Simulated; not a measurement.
# GdSi, a composed functional +U: a self-consistent calculation at fixed positions

Program: an electronic-structure code (development build), plane waves with its own PAW datasets. The cell is a known structure type with other elements put in, at an estimated volume. It was generated, and needn't be a real material.

## Input

Lengths are in Å, energies in eV and positions fractional. Keys for the starting density, mixing and convergence are left out.

```yaml
crystal:
  lattice:
    - [0.0, 2.91808095, 2.91808095]
    - [2.91808095, 0.0, 2.91808095]
    - [2.91808095, 2.91808095, 0.0]
  symmetry: { detect: false, time_reversal: true }
  atoms:
    - { symbol: Gd, position: [0.0, 0.0, 0.0] }
    - { symbol: Si, position: [0.5, 0.5, 0.5] }
kpoints:
  mp_grid: { grid: [5, 5, 5], shift: [0.0, 0.0, 0.0] }
magnetization:
  spin_polarized: false
scf:
  occupations: { method: fermi_dirac, width: 0.0741 }
hamiltonian:
  pseudopotentials: { kind: paw }
  xc: { exchange: { b88: 0.54, rpw86: 0.46 }, correlation: pbesol }
  hubbard:
    projectors: all-electron-ortho-atomic
    sites: [{ species: Gd, l: f, u: 3.33, j: 0.57 }]
basis:
  ecutwfc: 420
```

## Result

- Free energy: -10028.2724 eV per cell, -5014.1362 eV per atom (its zero depends on the PAW datasets)
- Energy extrapolated to zero smearing: -10028.2401 eV per cell
- Valence electrons: 22
- k-points at the start of the run: 63
- Spin: not polarised

Electrons near each atom are the smooth valence density's integral over a sphere (radii in Å: Gd 1.40, Si 1.40). The spheres may overlap, only waves up to 11 Å⁻¹ are summed, and the values aren't ionic charges.

| Atom | Electrons |
|---|---|
| Gd 1 | 15.94 |
| Si 2 | 3.27 |

Eigenvalues of the Hubbard occupation matrices (for one spin):

- Gd 1 4f: 0.00 0.00 0.00 0.93 0.93 0.93 0.99

Long-wave Fourier components of the smooth valence density, as its integral over the cell times exp(-iG·r), in electrons:

| h k l | d, Å | Re | Im |
|---|---|---|---|
| 0 1 0 | 3.369 | 10.1 | 0.00 |
| 1 0 0 | 3.369 | 10.1 | 0.00 |
| 1 1 1 | 3.369 | 10.1 | 0.00 |
| 0 0 1 | 3.369 | 10.1 | 0.00 |
| 0 1 1 | 2.918 | 11.3 | 0.00 |
| 1 0 1 | 2.918 | 11.3 | 0.00 |
| 1 1 0 | 2.918 | 11.3 | 0.00 |
| 0 1 -1 | 2.063 | 7.05 | 0.00 |
| 1 0 -1 | 2.063 | 7.05 | 0.00 |
| 1 1 2 | 2.063 | 7.05 | 0.00 |
| 1 2 1 | 2.063 | 7.05 | 0.00 |
| 1 -1 0 | 2.063 | 7.05 | 0.00 |
| 2 1 1 | 2.063 | 7.05 | 0.00 |
| 0 1 2 | 1.760 | 5.45 | 0.00 |

This state isn't known to be the ground state.
